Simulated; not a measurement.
# Zn2Te2N4H8, a composed functional: a self-consistent calculation at fixed positions

Program: an electronic-structure code (development build), plane waves with its own PAW datasets. The cell is strained, with displaced atoms. It was generated, and needn't be a real material.

## Input

Lengths are in Å, energies in eV and positions fractional. Keys for the starting density, mixing and convergence are left out.

```yaml
crystal:
  lattice:
    - [4.307211, 0.028012, 0.066247]
    - [0.045815, 7.040954, 0.047393]
    - [-1.043011, 0.041994, 7.461966]
  atoms:
    - { symbol: Zn, position: [0.766604, 0.954764, 0.549953] }
    - { symbol: Zn, position: [0.234352, 0.451981, 0.447228] }
    - { symbol: Te, position: [0.789816, 0.32675, 0.629633] }
    - { symbol: Te, position: [0.215741, 0.82382, 0.371962] }
    - { symbol: "N", position: [0.837773, 0.832119, 0.806854] }
    - { symbol: "N", position: [0.1672, 0.331021, 0.177395] }
    - { symbol: H, position: [0.81509, 0.68768, 0.804394] }
    - { symbol: H, position: [0.189622, 0.187369, 0.188761] }
    - { symbol: H, position: [0.055661, 0.86381, 0.883897] }
    - { symbol: H, position: [0.924282, 0.36956, 0.119862] }
    - { symbol: "N", position: [0.603556, 0.901167, 0.934034] }
    - { symbol: "N", position: [0.389476, 0.406229, 0.071215] }
    - { symbol: H, position: [0.600455, 0.039974, 0.9165] }
    - { symbol: H, position: [0.395128, 0.54446, 0.08435] }
    - { symbol: H, position: [0.743723, 0.87611, 0.057965] }
    - { symbol: H, position: [0.252032, 0.384966, 0.94614] }
kpoints:
  mp_grid: { grid: [4, 3, 3], shift: [0.5, 0.0, 0.0] }
magnetization:
  spin_polarized: false
scf:
  occupations: { method: fermi_dirac }
  lower_state_search: "off"
hamiltonian:
  pseudopotentials: { kind: paw }
  xc:
    exchange: { pbe: { weight: 1.0, kappa: 1.189, mu: 0.2539 } }
    correlation: pbe
basis:
  ecutwfc: 420
```

## Result

- Free energy: -22392.5466 eV per cell, -1399.5342 eV per atom (its zero depends on the PAW datasets)
- Energy extrapolated to zero smearing: -22392.5466 eV per cell
- Valence electrons: 84
- k-points at the start of the run: 18
- Spin: not polarised

Electrons near each atom are the smooth valence density's integral over a sphere (radii in Å: Zn 1.40, Te 1.40, N 1.02, H 0.66). The spheres may overlap, only waves up to 11 Å⁻¹ are summed, and the values aren't ionic charges.

| Atom | Electrons |
|---|---|
| Zn 1 | 11.24 |
| Zn 2 | 11.20 |
| Te 3 | 14.18 |
| Te 4 | 14.18 |
| N 5 | 5.32 |
| N 6 | 5.46 |
| H 7 | 0.96 |
| H 8 | 0.97 |
| H 9 | 0.88 |
| H 10 | 0.81 |
| N 11 | 5.32 |
| N 12 | 5.51 |
| H 13 | 1.04 |
| H 14 | 1.05 |
| H 15 | 0.90 |
| H 16 | 0.90 |

Long-wave Fourier components of the smooth valence density, as its integral over the cell times exp(-iG·r), in electrons:

| h k l | d, Å | Re | Im |
|---|---|---|---|
| 0 0 1 | 7.477 | -23.9 | -0.07 |
| 0 1 0 | 7.040 | -0.28 | 0.11 |
| 0 1 1 | 5.159 | 4.17 | 4.90 |
| 0 1 -1 | 5.092 | -4.58 | -5.27 |
| 1 0 0 | 4.275 | 5.88 | -0.27 |
| 1 0 -1 | 3.925 | 21.6 | -0.87 |
| 0 0 2 | 3.738 | 14.5 | -0.48 |
| 1 1 0 | 3.678 | 3.92 | 15.6 |
| 1 -1 0 | 3.630 | -4.12 | 16.2 |
| 1 0 1 | 3.528 | -38.4 | 0.21 |
| 0 2 0 | 3.520 | 1.48 | 42.1 |
| 1 1 -1 | 3.438 | -13.4 | -2.73 |
| 1 -1 -1 | 3.419 | 12.6 | -2.58 |
| 0 1 2 | 3.320 | -23.5 | 6.98 |

This state isn't known to be the ground state.
